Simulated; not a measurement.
# LuHg, PBE: a self-consistent calculation at fixed positions

Program: an electronic-structure code (development build), plane waves with its own PAW datasets. The cell is a crystal's, with a point defect. It was generated, and needn't be a real material.

## Input

Lengths are in Å, energies in eV and positions fractional. Keys for the starting density, mixing and convergence are left out.

```yaml
crystal:
  lattice:
    - [3.676008, -0.015517, -0.047633]
    - [-0.015517, 3.719284, -0.037999]
    - [-0.047633, -0.037999, 3.582212]
  atoms:
    - { symbol: Lu, position: [0.019405, 0.986167, 0.981934] }
    - { symbol: Hg, position: [0.553065, 0.532809, 0.474088] }
kpoints:
  mp_grid: { grid: [5, 5, 5], shift: [0.5, 0.5, 0.5] }
magnetization:
  spin_polarized: false
scf:
  occupations: { method: fermi_dirac }
  lower_state_search: "off"
hamiltonian:
  pseudopotentials: { kind: paw }
  xc: pbe
basis:
  ecutwfc: 420
```

## Result

- Free energy: -28546.7393 eV per cell, -14273.3696 eV per atom (its zero depends on the PAW datasets)
- Energy extrapolated to zero smearing: -28546.7192 eV per cell
- Valence electrons: 45
- k-points at the start of the run: 63
- Spin: not polarised

Electrons near each atom are the smooth valence density's integral over a sphere (radii in Å: Lu 1.40, Hg 1.40). The spheres may overlap, only waves up to 11 Å⁻¹ are summed, and the values aren't ionic charges.

| Atom | Electrons |
|---|---|
| Lu 1 | 22.78 |
| Hg 2 | 18.72 |

Long-wave Fourier components of the smooth valence density, as its integral over the cell times exp(-iG·r), in electrons:

| h k l | d, Å | Re | Im |
|---|---|---|---|
| 0 1 0 | 3.719 | 4.75 | 4.67 |
| 1 0 0 | 3.675 | 5.18 | 2.44 |
| 0 0 1 | 3.581 | 4.57 | -0.19 |
| 1 -1 0 | 2.626 | 26.3 | -4.66 |
| 0 1 -1 | 2.607 | 25.8 | -4.35 |
| 1 1 0 | 2.602 | 24.9 | -6.14 |
| 1 0 -1 | 2.599 | 24.8 | -8.82 |
| 0 1 1 | 2.553 | 25.8 | 2.60 |
| 1 0 1 | 2.531 | 25.7 | -1.93 |
| 1 1 -1 | 2.139 | 6.87 | 3.49 |
| 1 -1 -1 | 2.121 | 4.66 | -1.84 |
| 1 -1 1 | 2.113 | 4.95 | -1.56 |
| 1 1 1 | 2.072 | 5.53 | 4.00 |
| 0 2 0 | 1.859 | 17.6 | -0.73 |

This state isn't known to be the ground state.
